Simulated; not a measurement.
# CsF, a composed functional: a self-consistent calculation at fixed positions

Program: an electronic-structure code (development build), plane waves with its own PAW datasets. The cell matches entry 9008621 of the Crystallography Open Database, at 0.985 times its volume per atom.

## Input

Lengths are in Å, energies in eV and positions fractional. Keys for the starting density, mixing and convergence are left out.

```yaml
crystal:
  lattice:
    - [0.0, 2.989095, 2.989095]
    - [2.989095, 0.0, 2.989095]
    - [2.989095, 2.989095, 0.0]
  atoms:
    - { symbol: Cs, position: [0.0, 0.0, 0.0] }
    - { symbol: F, position: [0.5, 0.5, 0.5] }
kpoints:
  mp_grid: { grid: [3, 3, 3], shift: [0, 0, 0] }
magnetization:
  spin_polarized: false
scf:
  occupations: { method: gaussian, width: 0.0416 }
hamiltonian:
  pseudopotentials: { kind: paw }
  xc:
    exchange: pbe
    correlation: pbe
    exx: { coeff: 0.407, omega: 0.33 }
basis:
  ecutwfc: 420
```

## Result

The hybrid ran on the mesh above. Its free energy and density were then corrected to a 5×5×5 mesh, by adding the change that a PBE run showed between the two meshes.

- Free energy: -6489.2021 eV per cell, -3244.6011 eV per atom (its zero depends on the PAW datasets)
- Valence electrons: 16
- k-points at the start of the run: 4
- Spin: not polarised

Electrons near each atom are the smooth valence density's integral over a sphere (radii in Å: Cs 1.40, F 0.96). The spheres may overlap, only waves up to 11 Å⁻¹ are summed, and the values aren't ionic charges.

| Atom | Electrons |
|---|---|
| Cs 1 | 6.71 |
| F 2 | 6.74 |

Long-wave Fourier components of the smooth valence density, as its integral over the cell times exp(-iG·r), in electrons:

| h k l | d, Å | Re | Im |
|---|---|---|---|
| 0 0 1 | 3.451 | -2.18 | 0.00 |
| 0 1 0 | 3.451 | -2.18 | 0.00 |
| 1 0 0 | 3.451 | -2.18 | 0.00 |
| 1 1 1 | 3.451 | -2.18 | 0.00 |
| 0 1 1 | 2.989 | 8.65 | 0.00 |
| 1 0 1 | 2.989 | 8.65 | 0.00 |
| 1 1 0 | 2.989 | 8.65 | 0.00 |
| 0 1 -1 | 2.114 | 5.12 | 0.00 |
| 1 0 -1 | 2.114 | 5.12 | 0.00 |
| 1 1 2 | 2.114 | 5.12 | 0.00 |
| 1 2 1 | 2.114 | 5.12 | 0.00 |
| 1 -1 0 | 2.114 | 5.12 | 0.00 |
| 2 1 1 | 2.114 | 5.12 | 0.00 |
| 0 1 2 | 1.802 | -3.34 | 0.00 |

This state isn't known to be the ground state.
